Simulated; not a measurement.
# Al2Rb2, r2SCAN: a self-consistent calculation at fixed positions

Program: an electronic-structure code (development build), plane waves with its own PAW datasets. The cell is a known structure type with other elements put in, then strained and with its atoms displaced. It was generated, and needn't be a real material.

## Input

Lengths are in Å, energies in eV and positions fractional. Keys for the starting density, mixing and convergence are left out.

```yaml
crystal:
  lattice:
    - [3.444518, 0.019764, -0.010048]
    - [-1.705143, 2.992901, 0.012217]
    - [-1.746817, 1.016061, 10.326923]
  atoms:
    - { symbol: Al, position: [0.322648, 0.556681, 0.104032] }
    - { symbol: Al, position: [0.601714, 0.415185, 0.853848] }
    - { symbol: Rb, position: [0.835838, 0.131895, 0.659927] }
    - { symbol: Rb, position: [0.087976, 0.903047, 0.348881] }
kpoints:
  mp_grid: { grid: [6, 6, 2], shift: [0.5, 0.5, 0.0] }
magnetization:
  spin_polarized: false
scf:
  occupations: { method: fermi_dirac }
  lower_state_search: "off"
hamiltonian:
  pseudopotentials: { kind: paw }
  xc: r2scan
basis:
  ecutwfc: 500
```

## Result

- Free energy: -7631.8162 eV per cell, -1907.9540 eV per atom (its zero depends on the PAW datasets)
- Energy extrapolated to zero smearing: -7631.7792 eV per cell
- Valence electrons: 24
- k-points at the start of the run: 36
- Spin: not polarised

Electrons near each atom are the smooth valence density's integral over a sphere (radii in Å: Al 1.40, Rb 1.40). The spheres may overlap, only waves up to 11 Å⁻¹ are summed, and the values aren't ionic charges.

| Atom | Electrons |
|---|---|
| Al 1 | 1.74 |
| Al 2 | 1.91 |
| Rb 3 | 7.69 |
| Rb 4 | 7.58 |

Long-wave Fourier components of the smooth valence density, as its integral over the cell times exp(-iG·r), in electrons:

| h k l | d, Å | Re | Im |
|---|---|---|---|
| 0 0 1 | 10.319 | -5.47 | 0.77 |
| 0 0 2 | 5.160 | -5.07 | 0.22 |
| 0 0 3 | 3.440 | 8.12 | -1.20 |
| 1 0 0 | 2.988 | 4.96 | 1.21 |
| 0 1 0 | 2.987 | 5.22 | -0.74 |
| 1 -1 -1 | 2.962 | 5.48 | 2.34 |
| 0 1 1 | 2.950 | 0.78 | -0.22 |
| 1 0 -1 | 2.949 | 1.64 | 0.46 |
| 1 -1 0 | 2.916 | 0.70 | 0.16 |
| 1 0 1 | 2.797 | -7.79 | -1.80 |
| 0 1 -1 | 2.795 | -7.79 | 0.65 |
| 1 -1 -2 | 2.782 | -7.11 | -2.70 |
| 0 1 2 | 2.707 | -5.97 | 1.12 |
| 1 0 -2 | 2.705 | -5.84 | -1.89 |

This state isn't known to be the ground state.
